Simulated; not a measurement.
# NiN2Ag2, PBE0: a self-consistent calculation at fixed positions

Program: an electronic-structure code (development build), plane waves with its own PAW datasets. The cell is a known structure type with other elements put in, at an estimated volume. It was generated, and needn't be a real material.

## Input

Lengths are in Å, energies in eV and positions fractional. Keys for the starting density, mixing and convergence are left out.

```yaml
crystal:
  lattice:
    - [0.0, 2.937491, 0.0]
    - [2.543965, -1.468746, 0.0]
    - [-0.847982, 1.468746, -8.092789]
  atoms:
    - { symbol: Ni, position: [0.0, 0.0, 0.0] }
    - { symbol: "N", position: [0.3894, 0.6521, 0.8733] }
    - { symbol: "N", position: [0.6106, 0.3479, 0.1267] }
    - { symbol: Ag, position: [0.7911, 0.22333, 0.64113] }
    - { symbol: Ag, position: [0.2089, 0.77667, 0.35887] }
kpoints:
  mp_grid: { grid: [4, 4, 1], shift: [0, 0, 0] }
magnetization:
  spin_polarized: false
scf:
  occupations: { method: fermi_dirac, width: 0.0411 }
hamiltonian:
  pseudopotentials: { kind: paw }
  xc: pbe0
basis:
  ecutwfc: 420
```

## Result

The hybrid ran on the mesh above. Its free energy and density were then corrected to a 7×7×3 mesh, by adding the change that a PBE run showed between the two meshes.

- Free energy: -21787.4823 eV per cell, -4357.4965 eV per atom (its zero depends on the PAW datasets)
- Valence electrons: 66
- k-points at the start of the run: 10
- Spin: not polarised

Electrons near each atom are the smooth valence density's integral over a sphere (radii in Å: Ni 1.38, N 1.02, Ag 1.40). The spheres may overlap, only waves up to 11 Å⁻¹ are summed, and the values aren't ionic charges.

| Atom | Electrons |
|---|---|
| Ni 1 | 18.51 |
| N 2 | 4.69 |
| N 3 | 4.69 |
| Ag 4 | 18.03 |
| Ag 5 | 18.03 |

Long-wave Fourier components of the smooth valence density, as its integral over the cell times exp(-iG·r), in electrons:

| h k l | d, Å | Re | Im |
|---|---|---|---|
| 0 0 1 | 8.093 | 1.29 | 0.00 |
| 0 0 2 | 4.046 | 8.98 | 0.00 |
| 0 0 3 | 2.698 | 28.8 | 0.00 |
| 0 1 0 | 2.530 | 12.7 | 0.00 |
| 1 0 0 | 2.530 | 13.6 | 0.00 |
| 1 -1 1 | 2.530 | 13.6 | 0.00 |
| 0 1 -1 | 2.490 | -5.62 | 0.00 |
| 1 -1 0 | 2.490 | -7.93 | 0.00 |
| 1 0 1 | 2.490 | -7.92 | 0.00 |
| 0 1 1 | 2.346 | 20.1 | 0.00 |
| 1 0 -1 | 2.346 | 18.6 | 0.00 |
| 1 -1 2 | 2.346 | 18.6 | 0.00 |
| 0 1 -2 | 2.253 | 33.7 | 0.00 |
| 1 0 2 | 2.253 | 32.1 | 0.00 |

This state isn't known to be the ground state.
